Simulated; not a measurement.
# Cd2P8, a composed functional: a self-consistent calculation at fixed positions

Program: an electronic-structure code (development build), plane waves with its own PAW datasets. The cell is strained, with displaced atoms. It was generated, and needn't be a real material.

## Input

Lengths are in Å, energies in eV and positions fractional. Keys for the starting density, mixing and convergence are left out.

```yaml
crystal:
  lattice:
    - [5.239055, 0.006816, 0.023642]
    - [0.006712, 5.161851, 0.092948]
    - [1.286806, 0.136944, 7.673046]
  atoms:
    - { symbol: Cd, position: [0.031599, 0.043287, 0.97481] }
    - { symbol: Cd, position: [0.984853, 0.514767, 0.510581] }
    - { symbol: P, position: [0.2455, 0.315763, 0.747695] }
    - { symbol: P, position: [0.726038, 0.787386, 0.804445] }
    - { symbol: P, position: [0.77481, 0.725167, 0.243815] }
    - { symbol: P, position: [0.238254, 0.195238, 0.24006] }
    - { symbol: P, position: [0.384889, 0.88645, 0.372345] }
    - { symbol: P, position: [0.593291, 0.401373, 0.103408] }
    - { symbol: P, position: [0.591336, 0.082645, 0.615718] }
    - { symbol: P, position: [0.352938, 0.622481, 0.920334] }
kpoints:
  mp_grid: { grid: [4, 4, 3], shift: [0.5, 0.0, 0.5] }
magnetization:
  spin_polarized: false
scf:
  occupations: { method: fermi_dirac, width: 0.0249 }
  lower_state_search: "off"
hamiltonian:
  pseudopotentials: { kind: paw }
  xc:
    exchange: { pbe: { weight: 1.0, kappa: 1.29, mu: 0.1118 } }
    correlation: pbesol
basis:
  ecutwfc: 420
```

## Result

- Free energy: -22258.3259 eV per cell, -2225.8326 eV per atom (its zero depends on the PAW datasets)
- Energy extrapolated to zero smearing: -22258.3259 eV per cell
- Valence electrons: 80
- k-points at the start of the run: 24
- Spin: not polarised

Electrons near each atom are the smooth valence density's integral over a sphere (radii in Å: Cd 1.40, P 1.39). The spheres may overlap, only waves up to 11 Å⁻¹ are summed, and the values aren't ionic charges.

| Atom | Electrons |
|---|---|
| Cd 1 | 18.91 |
| Cd 2 | 18.66 |
| P 3 | 4.71 |
| P 4 | 4.63 |
| P 5 | 4.47 |
| P 6 | 4.76 |
| P 7 | 4.63 |
| P 8 | 4.58 |
| P 9 | 4.44 |
| P 10 | 4.72 |

Long-wave Fourier components of the smooth valence density, as its integral over the cell times exp(-iG·r), in electrons:

| h k l | d, Å | Re | Im |
|---|---|---|---|
| 0 0 1 | 7.663 | 2.56 | 3.18 |
| 1 0 0 | 5.163 | 23.8 | -3.05 |
| 0 1 0 | 5.159 | -0.17 | -1.75 |
| 1 0 1 | 4.665 | -0.52 | -1.23 |
| 0 1 1 | 4.352 | 25.7 | -3.83 |
| 0 1 -1 | 4.211 | 23.4 | -5.44 |
| 1 0 -1 | 3.980 | -0.79 | -7.24 |
| 0 0 2 | 3.832 | 22.3 | 3.54 |
| 1 -1 0 | 3.656 | 5.10 | -0.88 |
| 1 1 0 | 3.643 | -7.66 | -6.54 |
| 1 1 1 | 3.493 | 27.4 | -5.70 |
| 1 -1 1 | 3.429 | 27.7 | 4.71 |
| 1 0 2 | 3.362 | 30.7 | 1.83 |
| 1 -1 -1 | 3.184 | 36.1 | 3.36 |

This state isn't known to be the ground state.
